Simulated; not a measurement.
# S4Se4, PBE: a self-consistent calculation at fixed positions

Program: an electronic-structure code (development build), plane waves with its own PAW datasets. The cell is a known structure type with other elements put in, at an estimated volume. It was generated, and needn't be a real material.

## Input

Lengths are in Å, energies in eV and positions fractional. Keys for the starting density, mixing and convergence are left out.

```yaml
crystal:
  lattice:
    - [-13.320446, 0.0, 0.0]
    - [0.0, -3.19259, 2.513265]
    - [0.0, 3.19259, 2.513265]
  atoms:
    - { symbol: S, position: [0.83361, 0.9389, 0.0611] }
    - { symbol: S, position: [0.16639, 0.0611, 0.9389] }
    - { symbol: S, position: [0.66639, 0.4389, 0.5611] }
    - { symbol: S, position: [0.33361, 0.5611, 0.4389] }
    - { symbol: Se, position: [0.94816, 0.1849, 0.4403] }
    - { symbol: Se, position: [0.05184, 0.4403, 0.1849] }
    - { symbol: Se, position: [0.55184, 0.6849, 0.9403] }
    - { symbol: Se, position: [0.44816, 0.9403, 0.6849] }
kpoints:
  mp_grid: { grid: [2, 5, 5], shift: [0.5, 0.0, 0.0] }
magnetization:
  spin_polarized: false
scf:
  occupations: { method: fermi_dirac }
  lower_state_search: "off"
hamiltonian:
  pseudopotentials: { kind: paw }
  xc: pbe
basis:
  ecutwfc: 420
```

## Result

- Free energy: -25480.0158 eV per cell, -3185.0020 eV per atom (its zero depends on the PAW datasets)
- Energy extrapolated to zero smearing: -25479.8741 eV per cell
- Valence electrons: 88
- k-points at the start of the run: 9
- Spin: not polarised

Electrons near each atom are the smooth valence density's integral over a sphere (radii in Å: S 1.32, Se 1.40). The spheres may overlap, only waves up to 11 Å⁻¹ are summed, and the values aren't ionic charges.

| Atom | Electrons |
|---|---|
| S 1 | 5.07 |
| S 2 | 5.07 |
| S 3 | 5.07 |
| S 4 | 5.07 |
| Se 5 | 15.18 |
| Se 6 | 15.18 |
| Se 7 | 15.18 |
| Se 8 | 15.18 |

Long-wave Fourier components of the smooth valence density, as its integral over the cell times exp(-iG·r), in electrons:

| h k l | d, Å | Re | Im |
|---|---|---|---|
| 2 0 0 | 6.660 | 36.0 | 0.00 |
| 1 0 1 | 3.787 | -5.78 | -29.7 |
| 1 0 -1 | 3.787 | -5.78 | 29.7 |
| 1 1 0 | 3.787 | -5.78 | -29.7 |
| 1 -1 0 | 3.787 | -5.78 | 29.7 |
| 2 0 1 | 3.397 | -3.78 | -18.6 |
| 2 0 -1 | 3.397 | 3.78 | -18.6 |
| 2 1 0 | 3.397 | 3.78 | 18.6 |
| 2 -1 0 | 3.397 | -3.78 | 18.6 |
| 4 0 0 | 3.330 | 5.99 | 0.00 |
| 0 1 -1 | 3.193 | 6.36 | 0.00 |
| 1 1 -1 | 3.105 | -20.4 | 0.00 |
| 1 -1 1 | 3.105 | 20.4 | 0.00 |
| 3 0 1 | 2.951 | -15.5 | -15.3 |

This state isn't known to be the ground state.
